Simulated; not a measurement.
# ErPt3, PBE: a self-consistent calculation at fixed positions

Program: an electronic-structure code (development build), plane waves with its own PAW datasets. The cell is a slab in vacuum. It was generated, and needn't be a real material.

## Input

Lengths are in Å, energies in eV and positions fractional. Keys for the starting density, mixing and convergence are left out.

```yaml
crystal:
  lattice:
    - [5.807331, 0.0, 0.0]
    - [0.331855, 4.133373, 0.0]
    - [0.0, 0.0, 10.208833]
  atoms:
    - { symbol: Er, position: [0.359992, 0.029475, 0.200794] }
    - { symbol: Pt, position: [0.860395, 0.972744, 0.205667] }
    - { symbol: Pt, position: [0.581259, 0.549571, 0.059919] }
    - { symbol: Pt, position: [0.10904, 0.529925, 0.078986] }
kpoints:
  mp_grid: { grid: [3, 4, 1], shift: [0.5, 0.5, 0.0] }
magnetization:
  spin_polarized: false
scf:
  occupations: { method: fermi_dirac }
  lower_state_search: "off"
hamiltonian:
  pseudopotentials: { kind: paw }
  xc: pbe
basis:
  ecutwfc: 420
```

## Result

- Free energy: -49653.0831 eV per cell, -12413.2708 eV per atom (its zero depends on the PAW datasets)
- Energy extrapolated to zero smearing: -49652.7078 eV per cell
- Valence electrons: 76
- k-points at the start of the run: 6
- Spin: not polarised

Electrons near each atom are the smooth valence density's integral over a sphere (radii in Å: Er 1.40, Pt 1.40). The spheres may overlap, only waves up to 11 Å⁻¹ are summed, and the values aren't ionic charges.

| Atom | Electrons |
|---|---|
| Er 1 | 20.08 |
| Pt 2 | 16.79 |
| Pt 3 | 16.77 |
| Pt 4 | 16.84 |

Long-wave Fourier components of the smooth valence density, as its integral over the cell times exp(-iG·r), in electrons:

| h k l | d, Å | Re | Im |
|---|---|---|---|
| 0 0 1 | 10.209 | 42.3 | -51.0 |
| 1 0 0 | 5.789 | -3.67 | -4.91 |
| 0 0 2 | 5.104 | -8.82 | -41.7 |
| 1 0 1 | 5.035 | -7.27 | -1.61 |
| 1 0 -1 | 5.035 | 1.18 | -4.08 |
| 0 1 0 | 4.133 | 3.93 | 5.96 |
| 0 1 1 | 3.831 | -12.3 | -11.6 |
| 0 1 -1 | 3.831 | -16.1 | 22.7 |
| 1 0 2 | 3.829 | -6.13 | 3.28 |
| 1 0 -2 | 3.829 | 3.54 | 0.78 |
| 1 1 0 | 3.499 | -5.48 | 1.01 |
| 0 0 3 | 3.403 | -15.8 | -5.41 |
| 1 1 1 | 3.310 | 0.51 | 6.00 |
| 1 1 -1 | 3.310 | -2.69 | -6.49 |

This state isn't known to be the ground state.
